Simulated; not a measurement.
# Hg2Ge4S8, a composed functional: a self-consistent calculation at fixed positions

Program: an electronic-structure code (development build), plane waves with its own PAW datasets. The cell is a known structure type with other elements put in, then strained and with its atoms displaced. It was generated, and needn't be a real material.

## Input

Lengths are in Å, energies in eV and positions fractional. Keys for the starting density, mixing and convergence are left out.

```yaml
crystal:
  lattice:
    - [0.024152, 5.311117, 5.274707]
    - [5.438373, -0.022401, 5.321261]
    - [5.402195, 5.321494, 0.013776]
  atoms:
    - { symbol: Hg, position: [0.038096, 0.004512, 0.978148] }
    - { symbol: Hg, position: [0.262382, 0.225985, 0.272984] }
    - { symbol: Ge, position: [0.592483, 0.649396, 0.643876] }
    - { symbol: Ge, position: [0.132306, 0.627849, 0.588087] }
    - { symbol: Ge, position: [0.62801, 0.595191, 0.081481] }
    - { symbol: Ge, position: [0.577712, 0.101292, 0.683133] }
    - { symbol: S, position: [0.427563, 0.381544, 0.358695] }
    - { symbol: S, position: [0.398712, 0.812609, 0.858137] }
    - { symbol: S, position: [0.433735, 0.400451, 0.807264] }
    - { symbol: S, position: [0.858037, 0.400692, 0.874979] }
    - { symbol: S, position: [0.875073, 0.37445, 0.355463] }
    - { symbol: S, position: [0.870174, 0.823597, 0.926017] }
    - { symbol: S, position: [0.399549, 0.858245, 0.354657] }
    - { symbol: S, position: [0.885913, 0.84851, 0.379148] }
kpoints:
  mp_grid: { grid: [3, 3, 3], shift: [0.0, 0.5, 0.5] }
magnetization:
  spin_polarized: false
scf:
  occupations: { method: fermi_dirac, width: 0.0338 }
  lower_state_search: "off"
hamiltonian:
  pseudopotentials: { kind: paw }
  xc:
    exchange: { pbe: { weight: 1.0, kappa: 1.18, mu: 0.2423 } }
    correlation: { pbe: { weight: 1.0, beta: 0.0747 } }
basis:
  ecutwfc: 420
```

## Result

- Free energy: -52208.3875 eV per cell, -3729.1705 eV per atom (its zero depends on the PAW datasets)
- Energy extrapolated to zero smearing: -52208.3777 eV per cell
- Valence electrons: 144
- k-points at the start of the run: 14
- Spin: not polarised

Electrons near each atom are the smooth valence density's integral over a sphere (radii in Å: Hg 1.40, Ge 1.40, S 1.32). The spheres may overlap, only waves up to 11 Å⁻¹ are summed, and the values aren't ionic charges.

| Atom | Electrons |
|---|---|
| Hg 1 | 18.75 |
| Hg 2 | 18.74 |
| Ge 3 | 13.20 |
| Ge 4 | 12.62 |
| Ge 5 | 13.09 |
| Ge 6 | 12.57 |
| S 7 | 5.39 |
| S 8 | 5.78 |
| S 9 | 5.39 |
| S 10 | 5.44 |
| S 11 | 5.21 |
| S 12 | 5.18 |
| S 13 | 5.34 |
| S 14 | 5.30 |

Long-wave Fourier components of the smooth valence density, as its integral over the cell times exp(-iG·r), in electrons:

| h k l | d, Å | Re | Im |
|---|---|---|---|
| 0 1 0 | 6.208 | -1.20 | 4.95 |
| 1 1 1 | 6.173 | 7.90 | -7.53 |
| 0 0 1 | 6.153 | 2.23 | 5.59 |
| 1 0 0 | 6.136 | -8.97 | -4.87 |
| 0 1 1 | 5.408 | -4.55 | 0.72 |
| 1 0 1 | 5.327 | -2.57 | 1.12 |
| 1 1 0 | 5.291 | 0.26 | -7.62 |
| 1 2 1 | 3.803 | 26.7 | 9.38 |
| 1 -1 0 | 3.799 | 27.9 | -7.83 |
| 1 1 2 | 3.791 | 30.2 | -3.61 |
| 0 1 -1 | 3.766 | 29.1 | -1.35 |
| 1 0 -1 | 3.761 | 26.5 | 14.8 |
| 2 1 1 | 3.743 | 26.6 | -2.94 |
| 0 2 1 | 3.264 | 32.7 | 21.9 |

This state isn't known to be the ground state.
